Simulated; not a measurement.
# Sb4Ce4Te4, PBE: a self-consistent calculation at fixed positions

Program: an electronic-structure code (development build), plane waves with its own PAW datasets. The cell is disordered. It was generated, and needn't be a real material.

## Input

Lengths are in Å, energies in eV and positions fractional. Keys for the starting density, mixing and convergence are left out.

```yaml
crystal:
  lattice:
    - [6.773415, 1.266738, -1.244163]
    - [-0.952071, 7.068081, 0.045611]
    - [1.596823, 0.318968, 7.178376]
  atoms:
    - { symbol: Sb, position: [0.091831, 0.421249, 0.682607] }
    - { symbol: Sb, position: [0.475725, 0.510125, 0.736346] }
    - { symbol: Sb, position: [0.317979, 0.565978, 0.362598] }
    - { symbol: Sb, position: [0.041183, 0.083718, 0.887532] }
    - { symbol: Ce, position: [0.789028, 0.540281, 0.264443] }
    - { symbol: Ce, position: [0.15912, 0.160505, 0.325688] }
    - { symbol: Ce, position: [0.408962, 0.837453, 0.019361] }
    - { symbol: Ce, position: [0.715777, 0.155793, 0.593468] }
    - { symbol: Te, position: [0.997298, 0.788847, 0.553993] }
    - { symbol: Te, position: [0.512012, 0.275204, 0.052337] }
    - { symbol: Te, position: [0.385312, 0.867101, 0.584297] }
    - { symbol: Te, position: [0.77986, 0.991782, 0.186269] }
kpoints:
  mp_grid: { grid: [3, 3, 3], shift: [0.5, 0.5, 0.5] }
magnetization:
  spin_polarized: false
scf:
  occupations: { method: fermi_dirac }
  lower_state_search: "off"
hamiltonian:
  pseudopotentials: { kind: paw }
  xc: pbe
basis:
  ecutwfc: 420
```

## Result

- Free energy: -80162.1350 eV per cell, -6680.1779 eV per atom (its zero depends on the PAW datasets)
- Energy extrapolated to zero smearing: -80161.5830 eV per cell
- Valence electrons: 172
- k-points at the start of the run: 14
- Spin: not polarised

Electrons near each atom are the smooth valence density's integral over a sphere (radii in Å: Sb 1.40, Ce 1.40, Te 1.40). The spheres may overlap, only waves up to 11 Å⁻¹ are summed, and the values aren't ionic charges.

| Atom | Electrons |
|---|---|
| Sb 1 | 13.19 |
| Sb 2 | 13.24 |
| Sb 3 | 13.24 |
| Sb 4 | 13.16 |
| Ce 5 | 9.31 |
| Ce 6 | 9.40 |
| Ce 7 | 9.37 |
| Ce 8 | 9.36 |
| Te 9 | 14.25 |
| Te 10 | 14.20 |
| Te 11 | 14.28 |
| Te 12 | 14.22 |

Long-wave Fourier components of the smooth valence density, as the integral over the cell of the density times exp(-iG·r), in electrons:

| h k l | d, Å | Re | Im |
|---|---|---|---|
| 0 0 1 | 7.352 | -15.9 | 3.97 |
| 0 1 0 | 7.122 | 5.68 | -1.45 |
| 1 0 0 | 6.987 | -5.25 | -13.4 |
| 1 0 1 | 5.178 | 0.61 | 16.0 |
| 0 1 1 | 5.162 | 12.6 | -28.2 |
| 1 1 0 | 5.112 | 23.6 | 9.62 |
| 0 1 -1 | 5.070 | 12.4 | -15.5 |
| 1 0 -1 | 4.958 | -28.0 | 7.81 |
| 1 -1 0 | 4.872 | 5.95 | 15.5 |
| 1 1 1 | 4.288 | 13.1 | 2.69 |
| 1 1 -1 | 4.112 | -7.32 | -10.7 |
| 1 -1 1 | 4.095 | 11.9 | -8.84 |
| 1 -1 -1 | 4.028 | 16.8 | -0.75 |
| 0 0 2 | 3.676 | -3.39 | -21.0 |

This state isn't known to be the ground state. Spin polarisation was switched off, and a magnetic state may lie much lower.
